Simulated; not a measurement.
# P2Sc2, PBE: a self-consistent calculation at fixed positions

Program: an electronic-structure code (development build), plane waves with its own PAW datasets. The cell is strained, with displaced atoms. It was generated, and needn't be a real material.

## Input

Lengths are in Å, energies in eV and positions fractional. Keys for the starting density, mixing and convergence are left out.

```yaml
crystal:
  lattice:
    - [-2.598879, -0.00307, 2.607148]
    - [2.623107, -0.028139, 2.631377]
    - [-0.025069, 5.183472, -0.031209]
  atoms:
    - { symbol: P, position: [0.983456, 0.99184, 0.498524] }
    - { symbol: P, position: [0.497589, 0.53766, 0.013294] }
    - { symbol: Sc, position: [0.003234, 0.981256, 0.982096] }
    - { symbol: Sc, position: [0.518637, 0.485986, 0.496602] }
kpoints:
  mp_grid: { grid: [5, 5, 4], shift: [0.0, 0.5, 0.0] }
magnetization:
  spin_polarized: false
scf:
  occupations: { method: fermi_dirac }
  lower_state_search: "off"
hamiltonian:
  pseudopotentials: { kind: paw }
  xc: pbe
basis:
  ecutwfc: 420
```

## Result

- Free energy: -5788.6963 eV per cell, -1447.1741 eV per atom (its zero depends on the PAW datasets)
- Energy extrapolated to zero smearing: -5788.6889 eV per cell
- Valence electrons: 32
- k-points at the start of the run: 51
- Spin: not polarised

Electrons near each atom are the smooth valence density's integral over a sphere (radii in Å: P 1.39, Sc 1.40). The spheres may overlap, only waves up to 11 Å⁻¹ are summed, and the values aren't ionic charges.

| Atom | Electrons |
|---|---|
| P 1 | 4.77 |
| P 2 | 4.77 |
| Sc 3 | 9.76 |
| Sc 4 | 9.73 |

Long-wave Fourier components of the smooth valence density, as the integral over the cell of the density times exp(-iG·r), in electrons:

| h k l | d, Å | Re | Im |
|---|---|---|---|
| 0 0 1 | 5.183 | -0.06 | 0.47 |
| 0 1 0 | 3.715 | 0.05 | 1.02 |
| 1 0 0 | 3.681 | 0.04 | 0.97 |
| 0 1 -1 | 3.042 | 8.98 | 0.69 |
| 1 0 -1 | 3.004 | 8.84 | -2.11 |
| 1 0 1 | 2.999 | 8.89 | -0.11 |
| 0 1 1 | 2.998 | 8.83 | 2.66 |
| 1 1 0 | 2.619 | 13.7 | 0.29 |
| 1 -1 0 | 2.611 | 13.4 | -1.47 |
| 0 0 2 | 2.591 | 13.3 | 1.25 |
| 1 1 -1 | 2.349 | 0.00 | -0.09 |
| 1 -1 1 | 2.341 | 0.07 | 0.87 |
| 1 1 1 | 2.326 | -0.14 | 0.67 |
| 1 -1 -1 | 2.323 | -0.07 | 0.11 |

This state isn't known to be the ground state.
